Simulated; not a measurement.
# PaNa3F8, r2SCAN: a self-consistent calculation at fixed positions

Program: an electronic-structure code (development build), plane waves with its own PAW datasets. The cell is strained, with displaced atoms. It was generated, and needn't be a real material.

## Input

Lengths are in Å, energies in eV and positions fractional. Keys for the starting density, mixing and convergence are left out.

```yaml
crystal:
  lattice:
    - [0.079809, 5.428024, -0.084473]
    - [5.564948, 0.079809, -0.061774]
    - [2.884062, 2.838266, -5.578427]
  atoms:
    - { symbol: Pa, position: [0.993623, 0.997397, 0.004529] }
    - { symbol: Na, position: [0.743176, 0.258513, 0.501659] }
    - { symbol: Na, position: [0.252231, 0.749525, 0.49597] }
    - { symbol: F, position: [0.35303, 0.344364, 0.776928] }
    - { symbol: F, position: [0.348649, 0.86685, 0.788238] }
    - { symbol: F, position: [0.842958, 0.885049, 0.774009] }
    - { symbol: F, position: [0.873423, 0.350445, 0.769674] }
    - { symbol: F, position: [0.667174, 0.12828, 0.223727] }
    - { symbol: F, position: [0.666004, 0.645121, 0.220452] }
    - { symbol: F, position: [0.132416, 0.637916, 0.227748] }
    - { symbol: F, position: [0.127196, 0.133805, 0.229814] }
    - { symbol: Na, position: [0.512273, 0.501831, 0.995178] }
kpoints:
  mp_grid: { grid: [4, 4, 3], shift: [0.0, 0.0, 0.0] }
magnetization:
  spin_polarized: false
scf:
  occupations: { method: fermi_dirac }
  lower_state_search: "off"
hamiltonian:
  pseudopotentials: { kind: paw }
  xc: r2scan
basis:
  ecutwfc: 500
```

## Result

- Free energy: -24621.0058 eV per cell, -2051.7505 eV per atom (its zero depends on the PAW datasets)
- Energy extrapolated to zero smearing: -24621.0058 eV per cell
- Valence electrons: 96
- k-points at the start of the run: 26
- Spin: not polarised

Electrons near each atom are the smooth valence density's integral over a sphere (radii in Å: Pa 1.40, Na 1.40, F 0.96). The spheres may overlap, only waves up to 11 Å⁻¹ are summed, and the values aren't ionic charges.

| Atom | Electrons |
|---|---|
| Pa 1 | 9.66 |
| Na 2 | 8.30 |
| Na 3 | 8.22 |
| F 4 | 6.75 |
| F 5 | 6.75 |
| F 6 | 6.73 |
| F 7 | 6.75 |
| F 8 | 6.77 |
| F 9 | 6.77 |
| F 10 | 6.74 |
| F 11 | 6.73 |
| Na 12 | 8.38 |

Long-wave Fourier components of the smooth valence density, as its integral over the cell times exp(-iG·r), in electrons:

| h k l | d, Å | Re | Im |
|---|---|---|---|
| 0 0 1 | 5.502 | 9.58 | -0.18 |
| 0 1 1 | 5.008 | 3.98 | 1.28 |
| 1 0 1 | 4.925 | 2.06 | -1.55 |
| 0 1 0 | 4.921 | 2.44 | -0.74 |
| 1 0 0 | 4.808 | 2.85 | 2.25 |
| 1 1 1 | 3.940 | -0.59 | -0.81 |
| 1 -1 0 | 3.829 | -0.74 | 1.29 |
| 1 1 2 | 3.262 | 27.1 | -0.32 |
| 1 -1 1 | 3.153 | 24.6 | 0.44 |
| 1 1 0 | 3.148 | 24.7 | -0.45 |
| 1 -1 -1 | 3.133 | 25.8 | 0.41 |
| 0 1 2 | 3.093 | -4.57 | 1.83 |
| 1 0 2 | 3.083 | -2.34 | -2.10 |
| 0 1 -1 | 3.032 | -3.16 | 0.06 |

This state isn't known to be the ground state.
